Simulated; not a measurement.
# HgP2Rb2, r2SCAN: a self-consistent calculation at fixed positions

Program: an electronic-structure code (development build), plane waves with its own PAW datasets. The cell is a known structure type with other elements put in, then strained and with its atoms displaced. It was generated, and needn't be a real material.

## Input

Lengths are in Å, energies in eV and positions fractional. Keys for the starting density, mixing and convergence are left out.

```yaml
crystal:
  lattice:
    - [0.011196, 4.353201, -0.026011]
    - [4.375815, 0.011196, -0.044721]
    - [2.270431, 2.226941, -7.382486]
  atoms:
    - { symbol: Hg, position: [0.958481, 0.025298, 0.98483] }
    - { symbol: P, position: [0.150271, 0.145875, 0.706636] }
    - { symbol: P, position: [0.862276, 0.852772, 0.237936] }
    - { symbol: Rb, position: [0.341705, 0.315407, 0.346453] }
    - { symbol: Rb, position: [0.643291, 0.645757, 0.654235] }
kpoints:
  mp_grid: { grid: [4, 4, 3], shift: [0.5, 0.5, 0.0] }
magnetization:
  spin_polarized: false
scf:
  occupations: { method: fermi_dirac, width: 0.0425 }
  lower_state_search: "off"
hamiltonian:
  pseudopotentials: { kind: paw }
  xc: r2scan
basis:
  ecutwfc: 500
```

## Result

- Free energy: -21897.1592 eV per cell, -4379.4318 eV per atom (its zero depends on the PAW datasets)
- Energy extrapolated to zero smearing: -21897.1401 eV per cell
- Valence electrons: 48
- k-points at the start of the run: 24
- Spin: not polarised

Electrons near each atom are the smooth valence density's integral over a sphere (radii in Å: Hg 1.40, P 1.39, Rb 1.40). The spheres may overlap, only waves up to 11 Å⁻¹ are summed, and the values aren't ionic charges.

| Atom | Electrons |
|---|---|
| Hg 1 | 19.55 |
| P 2 | 5.10 |
| P 3 | 5.83 |
| Rb 4 | 7.60 |
| Rb 5 | 7.56 |

Long-wave Fourier components of the smooth valence density, as its integral over the cell times exp(-iG·r), in electrons:

| h k l | d, Å | Re | Im |
|---|---|---|---|
| 0 0 1 | 7.346 | 8.65 | 1.62 |
| 0 1 1 | 4.217 | 15.1 | -0.76 |
| 1 0 1 | 4.187 | 15.0 | 5.84 |
| 0 1 0 | 4.170 | 13.1 | -3.16 |
| 1 0 0 | 4.160 | 11.9 | 3.51 |
| 0 0 2 | 3.673 | 5.45 | 0.90 |
| 0 1 2 | 3.297 | 19.4 | 0.36 |
| 1 0 2 | 3.273 | 17.7 | 5.21 |
| 1 0 -1 | 3.234 | 18.6 | 3.39 |
| 0 1 -1 | 3.230 | 18.2 | -1.60 |
| 1 1 1 | 3.093 | 24.7 | 4.44 |
| 1 -1 0 | 3.078 | 24.0 | 4.37 |
| 1 1 2 | 2.875 | 6.07 | 2.58 |
| 1 -1 -1 | 2.845 | 7.10 | 4.18 |

This state isn't known to be the ground state.
